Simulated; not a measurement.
# BaMg2, PBE: a self-consistent calculation at fixed positions

Program: an electronic-structure code (development build), plane waves with its own PAW datasets. The cell is a known structure type with other elements put in, then strained and with its atoms displaced. It was generated, and needn't be a real material.

## Input

Lengths are in Å, energies in eV and positions fractional. Keys for the starting density, mixing and convergence are left out.

```yaml
crystal:
  lattice:
    - [0.009198, 3.546313, 3.514069]
    - [3.527845, -0.020784, 3.54405]
    - [3.521578, 3.570028, -0.014517]
  atoms:
    - { symbol: Ba, position: [0.983811, 0.007479, 0.004239] }
    - { symbol: Mg, position: [0.253142, 0.244939, 0.242785] }
    - { symbol: Mg, position: [0.744392, 0.751884, 0.763109] }
kpoints:
  mp_grid: { grid: [5, 5, 5], shift: [0.5, 0.0, 0.0] }
magnetization:
  spin_polarized: false
scf:
  occupations: { method: fermi_dirac }
  lower_state_search: "off"
hamiltonian:
  pseudopotentials: { kind: paw }
  xc: pbe
basis:
  ecutwfc: 420
```

## Result

- Free energy: -9794.7933 eV per cell, -3264.9311 eV per atom (its zero depends on the PAW datasets)
- Energy extrapolated to zero smearing: -9794.7529 eV per cell
- Valence electrons: 30
- k-points at the start of the run: 63
- Spin: not polarised

Electrons near each atom are the smooth valence density's integral over a sphere (radii in Å: Ba 1.40, Mg 1.40). The spheres may overlap, only waves up to 11 Å⁻¹ are summed, and the values aren't ionic charges.

| Atom | Electrons |
|---|---|
| Ba 1 | 7.58 |
| Mg 2 | 8.98 |
| Mg 3 | 8.98 |

Long-wave Fourier components of the smooth valence density, as its integral over the cell times exp(-iG·r), in electrons:

| h k l | d, Å | Re | Im |
|---|---|---|---|
| 0 1 0 | 4.111 | 5.64 | -0.24 |
| 0 0 1 | 4.101 | 6.31 | -0.16 |
| 1 1 1 | 4.080 | 4.28 | 0.15 |
| 1 0 0 | 4.065 | 4.72 | 0.52 |
| 1 0 1 | 3.568 | -10.7 | 0.50 |
| 1 1 0 | 3.536 | -10.7 | -0.03 |
| 0 1 1 | 3.520 | -10.6 | -0.20 |
| 0 1 -1 | 2.528 | 15.4 | 0.32 |
| 1 1 2 | 2.507 | 15.2 | -0.24 |
| 1 -1 0 | 2.505 | 15.2 | 0.32 |
| 1 2 1 | 2.500 | 15.2 | 0.07 |
| 2 1 1 | 2.496 | 15.2 | 0.39 |
| 1 0 -1 | 2.489 | 15.1 | 0.63 |
| 1 -1 1 | 2.155 | 1.50 | 0.17 |

This state isn't known to be the ground state.
